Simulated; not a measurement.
# Na2O6Fe4, PBE +U: a self-consistent calculation at fixed positions

Program: an electronic-structure code (development build), plane waves with its own PAW datasets. The cell matches entry 1529899 of the Crystallography Open Database, at 0.968 times its volume per atom.

## Input

Lengths are in Å, energies in eV and positions fractional. Keys for the starting density, mixing and convergence are left out.

```yaml
crystal:
  lattice:
    - [3.014103, 0.0, 0.0]
    - [-1.5070515, 2.61029036, 0.0]
    - [0.0, 0.0, 15.38804933]
  atoms:
    - { symbol: Na, position: [0.0, 0.0, 0.25], spin: 0.0 }
    - { symbol: Na, position: [0.0, 0.0, 0.75], spin: 0.0 }
    - { symbol: O, position: [0.33333, 0.66667, 0.3325], spin: 0.0 }
    - { symbol: O, position: [0.33333, 0.66667, 0.8325], spin: 0.0 }
    - { symbol: O, position: [0.66667, 0.33333, 0.1675], spin: 0.0 }
    - { symbol: O, position: [0.66667, 0.33333, 0.6675], spin: 0.0 }
    - { symbol: O, position: [0.0, 0.0, 0.0], spin: 0.0 }
    - { symbol: O, position: [0.0, 0.0, 0.5], spin: 0.0 }
    - { symbol: Fe, position: [0.33333, 0.66667, 0.08235], spin: 4.0 }
    - { symbol: Fe, position: [0.33333, 0.66667, 0.58235], spin: -4.0 }
    - { symbol: Fe, position: [0.66667, 0.33333, 0.41765], spin: 4.0 }
    - { symbol: Fe, position: [0.66667, 0.33333, 0.91765], spin: -4.0 }
kpoints:
  mp_grid: { grid: [7, 7, 2], shift: [0.0, 0.0, 0.5] }
magnetization:
  spin_polarized: true
scf:
  occupations: { method: fermi_dirac, width: 0.0112 }
hamiltonian:
  pseudopotentials: { kind: paw }
  xc: pbe
  hubbard:
    projectors: all-electron-ortho-atomic
    sites: [{ species: Fe, l: d, u: 1.88, j: 0.48 }]
total_charge: 1
basis:
  ecutwfc: 420
```

## Result

- Free energy: -24305.4594 eV per cell, -2025.4550 eV per atom (its zero depends on the PAW datasets)
- Energy extrapolated to zero smearing: -24305.4583 eV per cell
- Valence electrons: 117
- k-points at the start of the run: 12
- Spin: collinear
- Total spin moment of the cell: about 0.0 μB

Electrons near each atom are the smooth valence density's integral over a sphere (radii in Å: Na 1.40, O 0.95, Fe 1.40). The spheres may overlap, only waves up to 11 Å⁻¹ are summed, and the values aren't ionic charges. The spin moments are the program's own, from other spheres that don't overlap.

| Atom | Electrons | Spin moment, μB |
|---|---|---|
| Na 1 | 8.97 | 0.01 |
| Na 2 | 8.97 | -0.01 |
| O 3 | 5.58 | 0.46 |
| O 4 | 5.58 | -0.46 |
| O 5 | 5.58 | 0.46 |
| O 6 | 5.58 | -0.46 |
| O 7 | 5.67 | 0.00 |
| O 8 | 5.67 | 0.00 |
| Fe 9 | 15.23 | 3.73 |
| Fe 10 | 15.23 | -3.73 |
| Fe 11 | 15.23 | 3.73 |
| Fe 12 | 15.23 | -3.73 |

Long-wave Fourier components of the smooth valence density, as its integral over the cell times exp(-iG·r), in electrons:

| h k l | d, Å | Re | Im |
|---|---|---|---|
| 0 0 2 | 7.694 | 13.1 | 0.00 |
| 0 0 4 | 3.847 | -9.21 | 0.00 |
| 0 1 0 | 2.610 | -8.07 | 0.00 |
| 1 0 0 | 2.610 | -8.07 | 0.00 |
| 1 -1 0 | 2.610 | -8.07 | 0.00 |
| 0 0 6 | 2.565 | -29.4 | 0.00 |
| 0 1 2 | 2.472 | 7.31 | 0.00 |
| 0 1 -2 | 2.472 | -29.0 | 0.00 |
| 1 0 2 | 2.472 | -29.0 | 0.00 |
| 1 0 -2 | 2.472 | 7.31 | 0.00 |
| 1 -1 2 | 2.472 | 7.31 | 0.00 |
| 1 -1 -2 | 2.472 | -29.0 | 0.00 |
| 0 1 4 | 2.160 | 67.0 | 0.00 |
| 0 1 -4 | 2.160 | -7.63 | 0.00 |

A later search on this cell and these settings reached a state 1.3 meV per atom lower, so the state above isn't the ground state.
